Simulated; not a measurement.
# ScSi2, r2SCAN: a self-consistent calculation at fixed positions

Program: an electronic-structure code (development build), plane waves with its own PAW datasets. The cell matches entry 1540310 of the Crystallography Open Database, at 1.040 times its volume per atom.

## Input

Lengths are in Å, energies in eV and positions fractional. Keys for the starting density, mixing and convergence are left out.

```yaml
crystal:
  lattice:
    - [3.71013511, 0.0, 0.0]
    - [-1.85506755, 3.21307629, 0.0]
    - [0.0, 0.0, 3.92998746]
  atoms:
    - { symbol: Sc, position: [0.0, 0.0, 0.0] }
    - { symbol: Si, position: [0.3333, 0.6667, 0.5] }
    - { symbol: Si, position: [0.6666, 0.3333, 0.5] }
kpoints:
  mp_grid: { grid: [6, 6, 5], shift: [0.0, 0.0, 0.5] }
magnetization:
  spin_polarized: false
scf:
  occupations: { method: fermi_dirac, width: 0.0122 }
  lower_state_search: "off"
hamiltonian:
  pseudopotentials: { kind: paw }
  xc: r2scan
basis:
  ecutwfc: 500
```

## Result

- Free energy: -3419.3514 eV per cell, -1139.7838 eV per atom (its zero depends on the PAW datasets)
- Energy extrapolated to zero smearing: -3419.3509 eV per cell
- Valence electrons: 19
- k-points at the start of the run: 39
- Spin: not polarised

Electrons near each atom are the smooth valence density's integral over a sphere (radii in Å: Sc 1.40, Si 1.40). The spheres may overlap, only waves up to 11 Å⁻¹ are summed, and the values aren't ionic charges.

| Atom | Electrons |
|---|---|
| Sc 1 | 9.61 |
| Si 2 | 4.17 |
| Si 3 | 4.17 |

Long-wave Fourier components of the smooth valence density, as its integral over the cell times exp(-iG·r), in electrons:

| h k l | d, Å | Re | Im |
|---|---|---|---|
| 0 0 1 | 3.930 | 3.78 | 0.00 |
| 0 1 0 | 3.213 | 5.34 | 0.00 |
| 1 0 0 | 3.213 | 5.34 | 0.00 |
| 1 -1 0 | 3.213 | 5.34 | 0.00 |
| 0 1 1 | 2.487 | 5.81 | 0.00 |
| 0 1 -1 | 2.487 | 5.81 | 0.00 |
| 1 0 1 | 2.487 | 5.81 | 0.00 |
| 1 0 -1 | 2.487 | 5.81 | 0.00 |
| 1 -1 1 | 2.487 | 5.81 | 0.00 |
| 1 -1 -1 | 2.487 | 5.81 | 0.00 |
| 0 0 2 | 1.965 | 3.99 | 0.00 |
| 1 1 0 | 1.855 | 3.43 | 0.00 |
| 1 -2 0 | 1.855 | 3.43 | 0.00 |
| 2 -1 0 | 1.855 | 3.43 | 0.00 |

This state isn't known to be the ground state.
